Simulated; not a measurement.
# NiF6Pt, r2SCAN: a self-consistent calculation at fixed positions

Program: an electronic-structure code (development build), plane waves with its own PAW datasets. The cell is strained, with displaced atoms. It was generated, and needn't be a real material.

## Input

Lengths are in Å, energies in eV and positions fractional. Keys for the starting density, mixing and convergence are left out.

```yaml
crystal:
  lattice:
    - [5.012329, -0.025324, 0.005794]
    - [-2.528096, 4.359294, -0.08641]
    - [-2.508115, 1.372344, 4.505628]
  atoms:
    - { symbol: Ni, position: [0.489341, 0.498696, 0.49594] }
    - { symbol: F, position: [0.242532, 0.122965, 0.742763] }
    - { symbol: F, position: [0.882639, 0.372113, 0.738172] }
    - { symbol: F, position: [0.620589, 0.749759, 0.734483] }
    - { symbol: F, position: [0.771185, 0.875273, 0.266343] }
    - { symbol: F, position: [0.113564, 0.637061, 0.236011] }
    - { symbol: F, position: [0.397427, 0.245015, 0.253538] }
    - { symbol: Pt, position: [0.989823, 0.004546, 0.992123] }
kpoints:
  mp_grid: { grid: [5, 4, 4], shift: [0.0, 0.5, 0.5] }
magnetization:
  spin_polarized: false
scf:
  occupations: { method: fermi_dirac, width: 0.0437 }
  lower_state_search: "off"
hamiltonian:
  pseudopotentials: { kind: paw }
  xc: r2scan
basis:
  ecutwfc: 500
```

## Result

- Free energy: -23235.8267 eV per cell, -2904.4783 eV per atom (its zero depends on the PAW datasets)
- Energy extrapolated to zero smearing: -23235.7980 eV per cell
- Valence electrons: 78
- k-points at the start of the run: 40
- Spin: not polarised

Electrons near each atom are the smooth valence density's integral over a sphere (radii in Å: Ni 1.38, F 0.96, Pt 1.40). The spheres may overlap, only waves up to 11 Å⁻¹ are summed, and the values aren't ionic charges.

| Atom | Electrons |
|---|---|
| Ni 1 | 17.86 |
| F 2 | 6.74 |
| F 3 | 6.76 |
| F 4 | 6.78 |
| F 5 | 6.75 |
| F 6 | 6.75 |
| F 7 | 6.73 |
| Pt 8 | 17.55 |

Long-wave Fourier components of the smooth valence density, as its integral over the cell times exp(-iG·r), in electrons:

| h k l | d, Å | Re | Im |
|---|---|---|---|
| 0 0 1 | 4.534 | -3.22 | 0.28 |
| 0 1 0 | 4.186 | -1.16 | -0.21 |
| 1 -1 -1 | 4.127 | -0.28 | -0.82 |
| 1 0 0 | 4.099 | -0.91 | 0.42 |
| 1 -1 0 | 3.707 | 31.5 | 0.51 |
| 1 0 -1 | 3.678 | 30.9 | -0.36 |
| 0 1 1 | 3.598 | 31.0 | 0.37 |
| 0 1 -1 | 2.729 | 17.3 | -0.62 |
| 1 -1 -2 | 2.654 | 18.1 | -0.16 |
| 1 0 1 | 2.650 | 19.2 | 1.01 |
| 1 -2 -1 | 2.518 | 6.85 | 1.86 |
| 2 -1 -1 | 2.506 | 6.59 | 3.02 |
| 1 1 0 | 2.497 | 8.37 | 1.72 |
| 1 -1 1 | 2.330 | -6.72 | -0.10 |

This state isn't known to be the ground state.
